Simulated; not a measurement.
# Dy2As4Cu2, PBE: a self-consistent calculation at fixed positions

Program: an electronic-structure code (development build), plane waves with its own PAW datasets. The cell is strained, with displaced atoms. It was generated, and needn't be a real material.

## Input

Lengths are in Å, energies in eV and positions fractional. Keys for the starting density, mixing and convergence are left out.

```yaml
crystal:
  lattice:
    - [3.843298, -0.013599, 0.011357]
    - [-0.013599, 3.875628, 0.003187]
    - [0.028794, 0.00808, 9.707122]
  atoms:
    - { symbol: Dy, position: [0.146715, 0.274031, 0.237764] }
    - { symbol: Dy, position: [0.767615, 0.738718, 0.758859] }
    - { symbol: As, position: [0.766957, 0.211831, 0.006959] }
    - { symbol: As, position: [0.203576, 0.755579, 0.991856] }
    - { symbol: As, position: [0.744519, 0.731154, 0.314898] }
    - { symbol: As, position: [0.292907, 0.268633, 0.66368] }
    - { symbol: Cu, position: [0.860559, 0.220453, 0.489225] }
    - { symbol: Cu, position: [0.229494, 0.70521, 0.491429] }
kpoints:
  mp_grid: { grid: [5, 5, 2], shift: [0.0, 0.0, 0.5] }
magnetization:
  spin_polarized: false
scf:
  occupations: { method: gaussian, width: 0.1412 }
  lower_state_search: "off"
hamiltonian:
  pseudopotentials: { kind: paw }
  xc: pbe
basis:
  ecutwfc: 420
```

## Result

- Free energy: -53882.4221 eV per cell, -6735.3028 eV per atom (its zero depends on the PAW datasets)
- Energy extrapolated to zero smearing: -53882.1078 eV per cell
- Valence electrons: 138
- k-points at the start of the run: 25
- Spin: not polarised

Electrons near each atom are the smooth valence density's integral over a sphere (radii in Å: Dy 1.40, As 1.40, Cu 1.40). The spheres may overlap, only waves up to 11 Å⁻¹ are summed, and the values aren't ionic charges.

| Atom | Electrons |
|---|---|
| Dy 1 | 18.23 |
| Dy 2 | 18.02 |
| As 3 | 14.16 |
| As 4 | 14.13 |
| As 5 | 14.40 |
| As 6 | 14.29 |
| Cu 7 | 18.80 |
| Cu 8 | 18.77 |

Long-wave Fourier components of the smooth valence density, as its integral over the cell times exp(-iG·r), in electrons:

| h k l | d, Å | Re | Im |
|---|---|---|---|
| 0 0 1 | 9.707 | -18.8 | -3.00 |
| 0 0 2 | 4.854 | 11.8 | 1.65 |
| 0 1 0 | 3.876 | -4.39 | 0.06 |
| 1 0 0 | 3.843 | 24.0 | 0.15 |
| 0 1 1 | 3.601 | -4.20 | 2.88 |
| 0 1 -1 | 3.597 | 15.2 | 0.51 |
| 1 0 1 | 3.581 | -9.96 | -4.96 |
| 1 0 -1 | 3.566 | -0.40 | 14.9 |
| 0 0 3 | 3.236 | 6.39 | -1.19 |
| 0 1 2 | 3.031 | -15.5 | -2.26 |
| 0 1 -2 | 3.026 | 26.6 | -2.51 |
| 1 0 2 | 3.022 | -9.47 | -5.05 |
| 1 0 -2 | 3.004 | 24.5 | -10.6 |
| 1 -1 0 | 2.739 | -1.99 | 17.2 |

This state isn't known to be the ground state.
